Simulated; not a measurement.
# Ba4Zn4S4O4, a composed functional: a self-consistent calculation at fixed positions

Program: an electronic-structure code (development build), plane waves with its own PAW datasets. The cell is a slab in vacuum. It was generated, and needn't be a real material.

## Input

Lengths are in Å, energies in eV and positions fractional. Keys for the starting density, mixing and convergence are left out.

```yaml
crystal:
  lattice:
    - [4.04128, 0.0, 0.0]
    - [-2.057053, -6.590819, 0.0]
    - [0.0, 0.0, 23.423678]
  atoms:
    - { symbol: Ba, position: [0.639059, 0.222457, 0.170106] }
    - { symbol: Ba, position: [0.594488, 0.198596, 0.433538] }
    - { symbol: Ba, position: [0.394081, 0.787796, 0.037885] }
    - { symbol: Ba, position: [0.384265, 0.770914, 0.294963] }
    - { symbol: Zn, position: [0.912841, 0.819671, 0.164829] }
    - { symbol: Zn, position: [0.885668, 0.802056, 0.43758] }
    - { symbol: Zn, position: [0.13189, 0.186104, 0.036787] }
    - { symbol: Zn, position: [0.113585, 0.199369, 0.303685] }
    - { symbol: S, position: [0.307679, 0.606967, 0.162683] }
    - { symbol: S, position: [0.32197, 0.619618, 0.429914] }
    - { symbol: S, position: [0.749391, 0.385944, 0.024143] }
    - { symbol: S, position: [0.731028, 0.380358, 0.302856] }
    - { symbol: O, position: [0.959829, 0.985245, 0.23632] }
    - { symbol: O, position: [0.013764, 0.990426, 0.503142] }
    - { symbol: O, position: [0.001984, 0.981711, 0.100024] }
    - { symbol: O, position: [0.010502, 0.004943, 0.366005] }
kpoints:
  mp_grid: { grid: [5, 3, 1], shift: [0.0, 0.0, 0.0] }
magnetization:
  spin_polarized: false
scf:
  occupations: { method: cold, width: 0.0535 }
  lower_state_search: "off"
hamiltonian:
  pseudopotentials: { kind: paw }
  xc: { exchange: r2scan, correlation: pbesol }
basis:
  ecutwfc: 500
```

## Result

- Free energy: -43151.2389 eV per cell, -2696.9524 eV per atom (its zero depends on the PAW datasets)
- Energy extrapolated to zero smearing: -43151.2400 eV per cell
- Valence electrons: 136
- k-points at the start of the run: 8
- Spin: not polarised

Electrons near each atom are the smooth valence density's integral over a sphere (radii in Å: Ba 1.40, Zn 1.40, S 1.32, O 0.95). The spheres may overlap, only waves up to 11 Å⁻¹ are summed, and the values aren't ionic charges.

| Atom | Electrons |
|---|---|
| Ba 1 | 7.33 |
| Ba 2 | 7.32 |
| Ba 3 | 7.35 |
| Ba 4 | 7.34 |
| Zn 5 | 11.68 |
| Zn 6 | 11.45 |
| Zn 7 | 11.26 |
| Zn 8 | 11.53 |
| S 9 | 5.40 |
| S 10 | 5.36 |
| S 11 | 5.31 |
| S 12 | 5.44 |
| O 13 | 5.66 |
| O 14 | 5.46 |
| O 15 | 5.71 |
| O 16 | 5.66 |

Long-wave Fourier components of the smooth valence density, as its integral over the cell times exp(-iG·r), in electrons:

| h k l | d, Å | Re | Im |
|---|---|---|---|
| 0 0 1 | 23.424 | 2.09 | -80.8 |
| 0 0 2 | 11.712 | 8.84 | -0.09 |
| 0 0 3 | 7.808 | 2.54 | -27.1 |
| 0 1 0 | 6.591 | 29.9 | 1.20 |
| 0 1 1 | 6.345 | -2.81 | -23.4 |
| 0 1 -1 | 6.345 | -5.07 | 10.5 |
| 0 0 4 | 5.856 | 8.71 | -0.14 |
| 0 1 2 | 5.744 | 6.99 | -1.02 |
| 0 1 -2 | 5.744 | -1.14 | 3.66 |
| 0 1 3 | 5.036 | 1.25 | -26.8 |
| 0 1 -3 | 5.036 | -12.1 | -15.1 |
| 0 0 5 | 4.685 | 2.48 | -17.0 |
| 0 1 4 | 4.378 | -20.8 | -10.9 |
| 0 1 -4 | 4.378 | 23.5 | -6.03 |

This state isn't known to be the ground state.
